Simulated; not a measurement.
# Ge2Au2Sr, r2SCAN: a self-consistent calculation at fixed positions

Program: an electronic-structure code (development build), plane waves with its own PAW datasets. The cell is a known structure type with other elements put in, then strained and with its atoms displaced. It was generated, and needn't be a real material.

## Input

Lengths are in Å, energies in eV and positions fractional. Keys for the starting density, mixing and convergence are left out.

```yaml
crystal:
  lattice:
    - [0.016876, 4.414009, 0.017312]
    - [4.42022, 0.016876, -0.000776]
    - [2.219494, 2.194337, -5.43598]
  atoms:
    - { symbol: Ge, position: [0.388419, 0.378766, 0.22095] }
    - { symbol: Ge, position: [0.548676, 0.593753, 0.739735] }
    - { symbol: Au, position: [0.680111, 0.26555, 0.531404] }
    - { symbol: Au, position: [0.223017, 0.728799, 0.552081] }
    - { symbol: Sr, position: [0.009842, 0.006134, 0.043699] }
kpoints:
  mp_grid: { grid: [5, 5, 4], shift: [0.0, 0.0, 0.0] }
magnetization:
  spin_polarized: false
scf:
  occupations: { method: fermi_dirac }
  lower_state_search: "off"
hamiltonian:
  pseudopotentials: { kind: paw }
  xc: r2scan
basis:
  ecutwfc: 500
```

## Result

- Free energy: -38488.3120 eV per cell, -7697.6624 eV per atom (its zero depends on the PAW datasets)
- Energy extrapolated to zero smearing: -38488.2787 eV per cell
- Valence electrons: 76
- k-points at the start of the run: 51
- Spin: not polarised

Electrons near each atom are the smooth valence density's integral over a sphere (radii in Å: Ge 1.40, Au 1.40, Sr 1.40). The spheres may overlap, only waves up to 11 Å⁻¹ are summed, and the values aren't ionic charges.

| Atom | Electrons |
|---|---|
| Ge 1 | 12.92 |
| Ge 2 | 13.81 |
| Au 3 | 18.08 |
| Au 4 | 18.14 |
| Sr 5 | 8.06 |

Long-wave Fourier components of the smooth valence density, as the integral over the cell of the density times exp(-iG·r), in electrons:

| h k l | d, Å | Re | Im |
|---|---|---|---|
| 0 0 1 | 5.444 | -22.6 | 6.54 |
| 1 0 0 | 4.102 | -16.8 | -5.46 |
| 0 1 1 | 4.096 | -7.39 | -5.39 |
| 0 1 0 | 4.095 | -14.6 | -1.84 |
| 1 0 1 | 4.079 | 0.25 | -5.58 |
| 1 1 1 | 3.135 | -2.59 | 4.27 |
| 1 -1 0 | 3.111 | 1.58 | -4.59 |
| 1 0 -1 | 2.814 | 13.4 | 2.32 |
| 0 1 2 | 2.805 | 16.0 | 1.75 |
| 0 1 -1 | 2.804 | 18.6 | 1.69 |
| 1 0 2 | 2.793 | 11.4 | 5.33 |
| 1 1 0 | 2.723 | 31.0 | 8.27 |
| 0 0 2 | 2.722 | 4.05 | -17.2 |
| 1 1 2 | 2.711 | 19.6 | -9.25 |

This state isn't known to be the ground state.
